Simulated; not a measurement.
# Zr4Re8, PBE: a self-consistent calculation at fixed positions

Program: an electronic-structure code (development build), plane waves with its own PAW datasets. The cell is disordered. It was generated, and needn't be a real material.

## Input

Lengths are in Å, energies in eV and positions fractional. Keys for the starting density, mixing and convergence are left out.

```yaml
crystal:
  lattice:
    - [5.903801, -0.129689, 0.17658]
    - [-1.334936, 6.348568, 0.038373]
    - [0.784557, -0.557112, 6.251006]
  atoms:
    - { symbol: Zr, position: [0.34565, 0.243782, 0.046506] }
    - { symbol: Zr, position: [0.597431, 0.044997, 0.684247] }
    - { symbol: Zr, position: [0.800379, 0.477344, 0.833118] }
    - { symbol: Zr, position: [0.325351, 0.689169, 0.081631] }
    - { symbol: Re, position: [0.695771, 0.050777, 0.114168] }
    - { symbol: Re, position: [0.22167, 0.638075, 0.56473] }
    - { symbol: Re, position: [0.054737, 0.890939, 0.87284] }
    - { symbol: Re, position: [0.148246, 0.248624, 0.683967] }
    - { symbol: Re, position: [0.093364, 0.934252, 0.386244] }
    - { symbol: Re, position: [0.980245, 0.31789, 0.346858] }
    - { symbol: Re, position: [0.539224, 0.335985, 0.421019] }
    - { symbol: Re, position: [0.657359, 0.739036, 0.357524] }
kpoints:
  mp_grid: { grid: [3, 3, 3], shift: [0.5, 0.5, 0.0] }
magnetization:
  spin_polarized: false
scf:
  occupations: { method: fermi_dirac }
  lower_state_search: "off"
hamiltonian:
  pseudopotentials: { kind: paw }
  xc: pbe
basis:
  ecutwfc: 420
```

## Result

- Free energy: -103673.9402 eV per cell, -8639.4950 eV per atom (its zero depends on the PAW datasets)
- Energy extrapolated to zero smearing: -103673.7300 eV per cell
- Valence electrons: 168
- k-points at the start of the run: 14
- Spin: not polarised

Electrons near each atom are the smooth valence density's integral over a sphere (radii in Å: Zr 1.40, Re 1.40). The spheres may overlap, only waves up to 11 Å⁻¹ are summed, and the values aren't ionic charges.

| Atom | Electrons |
|---|---|
| Zr 1 | 10.47 |
| Zr 2 | 10.18 |
| Zr 3 | 10.09 |
| Zr 4 | 10.17 |
| Re 5 | 13.70 |
| Re 6 | 13.78 |
| Re 7 | 13.68 |
| Re 8 | 13.90 |
| Re 9 | 13.62 |
| Re 10 | 13.76 |
| Re 11 | 13.79 |
| Re 12 | 13.70 |

Long-wave Fourier components of the smooth valence density, as its integral over the cell times exp(-iG·r), in electrons:

| h k l | d, Å | Re | Im |
|---|---|---|---|
| 0 1 0 | 6.301 | 9.45 | -8.65 |
| 0 0 1 | 6.231 | -15.7 | -7.58 |
| 1 0 0 | 5.700 | 6.42 | -8.55 |
| 1 -1 0 | 4.766 | 0.90 | 2.94 |
| 0 1 -1 | 4.603 | 8.75 | 3.48 |
| 1 0 1 | 4.523 | 7.11 | 14.6 |
| 0 1 1 | 4.276 | 14.0 | 0.41 |
| 1 -1 1 | 4.138 | 7.52 | -8.90 |
| 1 0 -1 | 3.948 | -13.9 | -6.90 |
| 1 1 0 | 3.838 | 8.92 | 6.74 |
| 1 -1 -1 | 3.510 | -12.0 | 0.35 |
| 1 1 1 | 3.338 | -3.33 | 0.65 |
| 1 1 -1 | 3.202 | 0.27 | 11.4 |
| 0 2 0 | 3.151 | -13.6 | 7.55 |

This state isn't known to be the ground state.
